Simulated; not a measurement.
# Hg2Mo2C3, r2SCAN with spin-orbit coupling: a self-consistent calculation at fixed positions

Program: an electronic-structure code (development build), plane waves with its own PAW datasets. The cell is a known structure type with other elements put in, then strained and with its atoms displaced. It was generated, and needn't be a real material.

## Input

Lengths are in Å, energies in eV and positions fractional. Keys for the starting density, mixing and convergence are left out.

```yaml
crystal:
  lattice:
    - [-0.032273, 3.307359, -0.111787]
    - [5.688301, -1.710728, 0.098758]
    - [2.120783, 0.154539, -5.286589]
  atoms:
    - { symbol: Hg, position: [0.453107, 0.802974, 0.829011] }
    - { symbol: Hg, position: [0.635978, 0.208714, 0.193299] }
    - { symbol: Mo, position: [0.185391, 0.319822, 0.632901] }
    - { symbol: Mo, position: [0.817956, 0.688393, 0.320118] }
    - { symbol: C, position: [0.213271, 0.536089, 0.264] }
    - { symbol: C, position: [0.756791, 0.523456, 0.748251] }
    - { symbol: C, position: [0.98064, 0.982614, 0.983473] }
kpoints:
  mp_grid: { grid: [6, 4, 4], shift: [0.5, 0.5, 0.5] }
magnetization:
  noncollinear: true
  spin_orbit: true
scf:
  occupations: { method: fermi_dirac }
hamiltonian:
  pseudopotentials: { kind: paw_fr }
  xc: r2scan
basis:
  ecutwfc: 500
```

## Result

- Free energy: -38275.8595 eV per cell, -5467.9799 eV per atom (its zero depends on the PAW datasets)
- Energy extrapolated to zero smearing: -38275.8026 eV per cell
- Valence electrons: 80
- k-points at the start of the run: 48
- Spin: spinor wavefunctions, with every site's spin moment under 0.01 μB

Electrons near each atom are the smooth valence density's integral over a sphere (radii in Å: Hg 1.40, Mo 1.40, C 1.06). The spheres may overlap, only waves up to 11 Å⁻¹ are summed, and the values aren't ionic charges.

| Atom | Electrons |
|---|---|
| Hg 1 | 18.77 |
| Hg 2 | 18.59 |
| Mo 3 | 12.85 |
| Mo 4 | 13.36 |
| C 5 | 4.16 |
| C 6 | 3.64 |
| C 7 | 3.77 |

Long-wave Fourier components of the smooth valence density, as its integral over the cell times exp(-iG·r), in electrons:

| h k l | d, Å | Re | Im |
|---|---|---|---|
| 0 0 1 | 5.293 | 4.58 | -2.48 |
| 0 1 0 | 5.277 | -2.50 | 1.47 |
| 0 1 1 | 4.696 | 0.47 | 5.69 |
| 0 1 -1 | 3.197 | 20.0 | 2.37 |
| 1 -1 0 | 3.190 | -6.80 | 4.72 |
| 1 0 0 | 3.113 | -11.3 | 6.26 |
| 1 0 1 | 2.909 | 8.99 | 0.10 |
| 0 1 2 | 2.815 | -24.3 | 0.61 |
| 0 2 1 | 2.808 | -22.0 | 3.45 |
| 1 -1 -1 | 2.790 | 7.80 | -3.12 |
| 1 -1 1 | 2.678 | -26.5 | 5.33 |
| 0 0 2 | 2.647 | -21.5 | 1.32 |
| 0 2 0 | 2.638 | -21.4 | 0.69 |
| 1 0 -1 | 2.503 | -23.8 | 6.16 |

This state isn't known to be the ground state.
